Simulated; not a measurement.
# Pb2Ti2O6, PBE +U: a self-consistent calculation at fixed positions

Program: an electronic-structure code (development build), plane waves with its own PAW datasets. The cell matches entry 2107531 of the Crystallography Open Database, at 0.961 times its volume per atom.

## Input

Lengths are in Å, energies in eV and positions fractional. Keys for the starting density, mixing and convergence are left out.

```yaml
crystal:
  lattice:
    - [3.91272785, 0.0, 0.0]
    - [0.0, 3.91272785, 0.0]
    - [0.0, 0.0, 7.82545569]
  atoms:
    - { symbol: Pb, position: [0.0, 0.0, 0.0] }
    - { symbol: Pb, position: [0.0, 0.0, 0.5] }
    - { symbol: Ti, position: [0.5, 0.5, 0.25] }
    - { symbol: Ti, position: [0.5, 0.5, 0.75] }
    - { symbol: O, position: [0.0, 0.5, 0.25] }
    - { symbol: O, position: [0.0, 0.5, 0.75] }
    - { symbol: O, position: [0.5, 0.0, 0.25] }
    - { symbol: O, position: [0.5, 0.0, 0.75] }
    - { symbol: O, position: [0.5, 0.5, 0.0] }
    - { symbol: O, position: [0.5, 0.5, 0.5] }
kpoints:
  mp_grid: { grid: [5, 5, 3], shift: [0.0, 0.0, 0.0] }
magnetization:
  spin_polarized: false
scf:
  occupations: { method: fermi_dirac }
hamiltonian:
  pseudopotentials: { kind: paw }
  xc: pbe
  hubbard:
    projectors: all-electron-ortho-atomic
    sites:
      - { species: Ti, l: d, u_eff: 4.55 }
      - { species: O, l: p, u_eff: 6.29 }
basis:
  ecutwfc: 420
```

## Result

- Free energy: -32201.7801 eV per cell, -3220.1780 eV per atom (its zero depends on the PAW datasets)
- Energy extrapolated to zero smearing: -32201.7801 eV per cell
- Valence electrons: 88
- k-points at the start of the run: 12
- Spin: not polarised

Electrons near each atom are the smooth valence density's integral over a sphere (radii in Å: Pb 1.40, Ti 1.40, O 0.95). The spheres may overlap, only waves up to 11 Å⁻¹ are summed, and the values aren't ionic charges.

| Atom | Electrons |
|---|---|
| Pb 1 | 11.74 |
| Pb 2 | 11.74 |
| Ti 3 | 11.77 |
| Ti 4 | 11.77 |
| O 5 | 5.83 |
| O 6 | 5.83 |
| O 7 | 5.83 |
| O 8 | 5.83 |
| O 9 | 5.83 |
| O 10 | 5.83 |

Eigenvalues of the Hubbard occupation matrices (for one spin):

- Ti 3 3d: 0.13 0.13 0.13 0.28 0.28
- Ti 4 3d: 0.13 0.13 0.13 0.28 0.28
- O 5 2p: 0.83 0.87 0.87
- O 6 2p: 0.83 0.87 0.87
- O 7 2p: 0.83 0.87 0.87
- O 8 2p: 0.83 0.87 0.87
- O 9 2p: 0.83 0.87 0.87
- O 10 2p: 0.83 0.87 0.87

Long-wave Fourier components of the smooth valence density, as its integral over the cell times exp(-iG·r), in electrons:

| h k l | d, Å | Re | Im |
|---|---|---|---|
| 0 1 0 | 3.913 | -8.58 | 0.00 |
| 1 0 0 | 3.913 | -8.58 | 0.00 |
| 0 0 2 | 3.913 | -8.58 | 0.00 |
| 1 1 0 | 2.767 | 18.0 | 0.00 |
| 1 -1 0 | 2.767 | 18.0 | 0.00 |
| 0 1 2 | 2.767 | 18.0 | 0.00 |
| 0 1 -2 | 2.767 | 18.0 | 0.00 |
| 1 0 2 | 2.767 | 18.0 | 0.00 |
| 1 0 -2 | 2.767 | 18.0 | 0.00 |
| 1 1 2 | 2.259 | 21.4 | 0.00 |
| 1 1 -2 | 2.259 | 21.4 | 0.00 |
| 1 -1 2 | 2.259 | 21.4 | 0.00 |
| 1 -1 -2 | 2.259 | 21.4 | 0.00 |
| 0 2 0 | 1.956 | 35.4 | 0.00 |

This state isn't known to be the ground state.
